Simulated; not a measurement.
# Pt2S4GaSb, PBE: a self-consistent calculation at fixed positions

Program: an electronic-structure code (development build), plane waves with its own PAW datasets. The cell is a stack of two films. It was generated, and needn't be a real material.

## Input

Lengths are in Å, energies in eV and positions fractional. Keys for the starting density, mixing and convergence are left out.

```yaml
crystal:
  lattice:
    - [3.691242, 0.000665, 0.000716]
    - [1.845045, -3.199562, 4.9e-05]
    - [0.002741, 0.001364, 14.225472]
  atoms:
    - { symbol: Pt, position: [0.434254, 0.792081, 0.277748] }
    - { symbol: Pt, position: [0.755457, 0.205182, 0.562665] }
    - { symbol: S, position: [0.448865, 0.818345, 0.496153] }
    - { symbol: S, position: [0.689109, 0.193986, 0.182635] }
    - { symbol: S, position: [0.352794, 0.810146, 0.038333] }
    - { symbol: S, position: [0.743838, 0.159628, 0.337168] }
    - { symbol: Ga, position: [0.737609, 0.790532, 0.790536] }
    - { symbol: Sb, position: [0.082097, 0.15597, 0.858118] }
kpoints:
  mp_grid: { grid: [6, 6, 2], shift: [0.0, 0.5, 0.5] }
magnetization:
  spin_polarized: false
scf:
  occupations: { method: fermi_dirac }
  lower_state_search: "off"
hamiltonian:
  pseudopotentials: { kind: paw }
  xc: pbe
basis:
  ecutwfc: 420
```

## Result

- Free energy: -38916.3321 eV per cell, -4864.5415 eV per atom (its zero depends on the PAW datasets)
- Energy extrapolated to zero smearing: -38916.2317 eV per cell
- Valence electrons: 88
- k-points at the start of the run: 36
- Spin: not polarised

Electrons near each atom are the smooth valence density's integral over a sphere (radii in Å: Pt 1.40, S 1.32, Ga 1.40, Sb 1.40). The spheres may overlap, only waves up to 11 Å⁻¹ are summed, and the values aren't ionic charges.

| Atom | Electrons |
|---|---|
| Pt 1 | 17.37 |
| Pt 2 | 16.98 |
| S 3 | 5.53 |
| S 4 | 5.36 |
| S 5 | 4.94 |
| S 6 | 5.78 |
| Ga 7 | 12.61 |
| Sb 8 | 13.48 |

Long-wave Fourier components of the smooth valence density, as its integral over the cell times exp(-iG·r), in electrons:

| h k l | d, Å | Re | Im |
|---|---|---|---|
| 0 0 1 | 14.226 | -7.65 | 1.40 |
| 0 0 2 | 7.113 | -13.0 | 11.5 |
| 0 0 3 | 4.742 | -17.1 | 21.0 |
| 0 0 4 | 3.556 | 8.32 | -34.8 |
| 0 1 0 | 3.200 | 18.4 | 1.61 |
| 1 0 0 | 3.198 | -8.26 | 13.8 |
| 1 1 0 | 3.197 | 9.77 | -17.9 |
| 0 1 -1 | 3.122 | -8.59 | 3.56 |
| 0 1 1 | 3.122 | 8.36 | 7.88 |
| 1 0 1 | 3.120 | -3.14 | 5.50 |
| 1 0 -1 | 3.120 | 17.0 | -28.9 |
| 1 1 1 | 3.119 | -15.0 | -15.3 |
| 1 1 -1 | 3.119 | -6.85 | 4.32 |
| 0 1 -2 | 2.918 | 4.02 | -21.0 |

This state isn't known to be the ground state.
